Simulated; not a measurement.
# C2H6, CAM-B3LYP: a self-consistent calculation at fixed positions

Program: an electronic-structure code (development build), plane waves with its own PAW datasets. The system is an isolated atom, molecule or cluster in a periodic box.

## Input

Lengths are in Å, energies in eV and positions fractional. Keys for the starting density, mixing and convergence are left out.

```yaml
crystal:
  lattice:
    - [13.617763, 0.0, 0.0]
    - [0.0, 13.311707, 0.0]
    - [0.0, 0.0, 12.8545]
  atoms:
    - { symbol: C, position: [0.448629884, 0.47585721, 0.511664065] }
    - { symbol: C, position: [0.554658906, 0.502947567, 0.509700771] }
    - { symbol: H, position: [0.434497274, 0.415925925, 0.562764377] }
    - { symbol: H, position: [0.406578085, 0.543130513, 0.522137113] }
    - { symbol: H, position: [0.430212801, 0.445575152, 0.430719522] }
    - { symbol: H, position: [0.593421915, 0.464135275, 0.569280478] }
    - { symbol: H, position: [0.590310631, 0.485017428, 0.433324062] }
    - { symbol: H, position: [0.561691321, 0.584074075, 0.522364948] }
kpoints:
  mp_grid: { grid: [1, 1, 1], shift: [0, 0, 0] }
magnetization:
  spin_polarized: false
scf:
  occupations: { method: fermi_dirac }
hamiltonian:
  pseudopotentials: { kind: paw }
  xc: cam_b3lyp
basis:
  ecutwfc: 420
```

## Result

- Free energy: -600.5254 eV per cell, -75.0657 eV per atom (its zero depends on the PAW datasets)
- Valence electrons: 14
- k-points at the start of the run: 1
- Spin: not polarised

Electrons near each atom are the smooth valence density's integral over a sphere (radii in Å: C 1.06, H 0.66). The spheres may overlap, only waves up to 11 Å⁻¹ are summed, and the values aren't ionic charges.

| Atom | Electrons |
|---|---|
| C 1 | 4.69 |
| C 2 | 4.68 |
| H 3 | 0.93 |
| H 4 | 0.91 |
| H 5 | 0.82 |
| H 6 | 0.92 |
| H 7 | 0.85 |
| H 8 | 0.88 |

Long-wave Fourier components of the smooth valence density, as its integral over the cell times exp(-iG·r), in electrons:

| h k l | d, Å | Re | Im |
|---|---|---|---|
| 1 0 0 | 13.618 | -12.5 | 0.17 |
| 0 1 0 | 13.312 | -13.2 | -0.89 |
| 0 0 1 | 12.854 | -13.3 | 0.77 |
| 1 1 0 | 9.519 | 11.4 | 0.60 |
| 1 -1 0 | 9.519 | 12.2 | -1.00 |
| 1 0 1 | 9.348 | 11.8 | -0.83 |
| 1 0 -1 | 9.348 | 11.9 | 0.55 |
| 0 1 1 | 9.247 | 12.6 | 0.09 |
| 0 1 -1 | 9.247 | 12.5 | 1.48 |
| 1 1 1 | 7.650 | -10.8 | 0.08 |
| 1 1 -1 | 7.650 | -10.8 | -1.15 |
| 1 -1 1 | 7.650 | -11.6 | 1.52 |
| 1 -1 -1 | 7.650 | -11.6 | 0.25 |
| 2 0 0 | 6.809 | 8.60 | -0.21 |

This state isn't known to be the ground state.
